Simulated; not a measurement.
# LaBAl2Rh2, HSE06: a self-consistent calculation at fixed positions

Program: an electronic-structure code (development build), plane waves with its own PAW datasets. The cell is a known structure type with other elements put in, then strained and with its atoms displaced. It was generated, and needn't be a real material.

## Input

Lengths are in Å, energies in eV and positions fractional. Keys for the starting density, mixing and convergence are left out.

```yaml
crystal:
  lattice:
    - [4.192863, 0.04903, -0.001925]
    - [0.04903, 4.21969, -0.042424]
    - [-0.002589, -0.057042, 5.754719]
  atoms:
    - { symbol: La, position: [0.99291, 0.971898, 0.489773] }
    - { symbol: B, position: [0.968616, 0.005631, 0.016225] }
    - { symbol: Al, position: [0.505099, 0.478272, 0.258559] }
    - { symbol: Al, position: [0.494308, 0.503303, 0.761873] }
    - { symbol: Rh, position: [0.019688, 0.519544, 0.993817] }
    - { symbol: Rh, position: [0.49232, 0.045414, 0.021987] }
kpoints:
  mp_grid: { grid: [3, 3, 2], shift: [0, 0, 0] }
magnetization:
  spin_polarized: false
scf:
  occupations: { method: fermi_dirac }
hamiltonian:
  pseudopotentials: { kind: paw }
  xc: hse06
basis:
  ecutwfc: 420
```

## Result

The hybrid ran on the mesh above. Its free energy and density were then corrected to a 4×4×3 mesh, by adding the change that a PBE run showed between the two meshes.

- Free energy: -20300.1350 eV per cell, -3383.3558 eV per atom (its zero depends on the PAW datasets)
- Valence electrons: 54
- k-points at the start of the run: 10
- Spin: not polarised

Electrons near each atom are the smooth valence density's integral over a sphere (radii in Å: La 1.40, B 1.15, Al 1.40, Rh 1.40). The spheres may overlap, only waves up to 11 Å⁻¹ are summed, and the values aren't ionic charges.

| Atom | Electrons |
|---|---|
| La 1 | 8.18 |
| B 2 | 3.01 |
| Al 3 | 2.44 |
| Al 4 | 2.33 |
| Rh 5 | 16.66 |
| Rh 6 | 16.73 |

Long-wave Fourier components of the smooth valence density, as its integral over the cell times exp(-iG·r), in electrons:

| h k l | d, Å | Re | Im |
|---|---|---|---|
| 0 0 1 | 5.754 | 24.0 | -2.24 |
| 0 1 0 | 4.218 | 5.09 | -1.26 |
| 1 0 0 | 4.192 | 5.49 | -1.65 |
| 0 1 -1 | 3.435 | -3.10 | -0.26 |
| 1 0 -1 | 3.389 | -3.30 | -3.60 |
| 1 0 1 | 3.387 | -3.13 | -0.28 |
| 0 1 1 | 3.370 | -4.21 | -5.30 |
| 1 1 0 | 3.009 | -14.8 | 6.42 |
| 1 -1 0 | 2.939 | -14.7 | -3.73 |
| 0 0 2 | 2.877 | 24.1 | -1.70 |
| 1 1 -1 | 2.682 | -21.0 | 3.59 |
| 1 1 1 | 2.650 | -20.1 | 4.79 |
| 1 -1 1 | 2.632 | -20.9 | -1.89 |
| 1 -1 -1 | 2.603 | -19.6 | -3.01 |

This state isn't known to be the ground state.
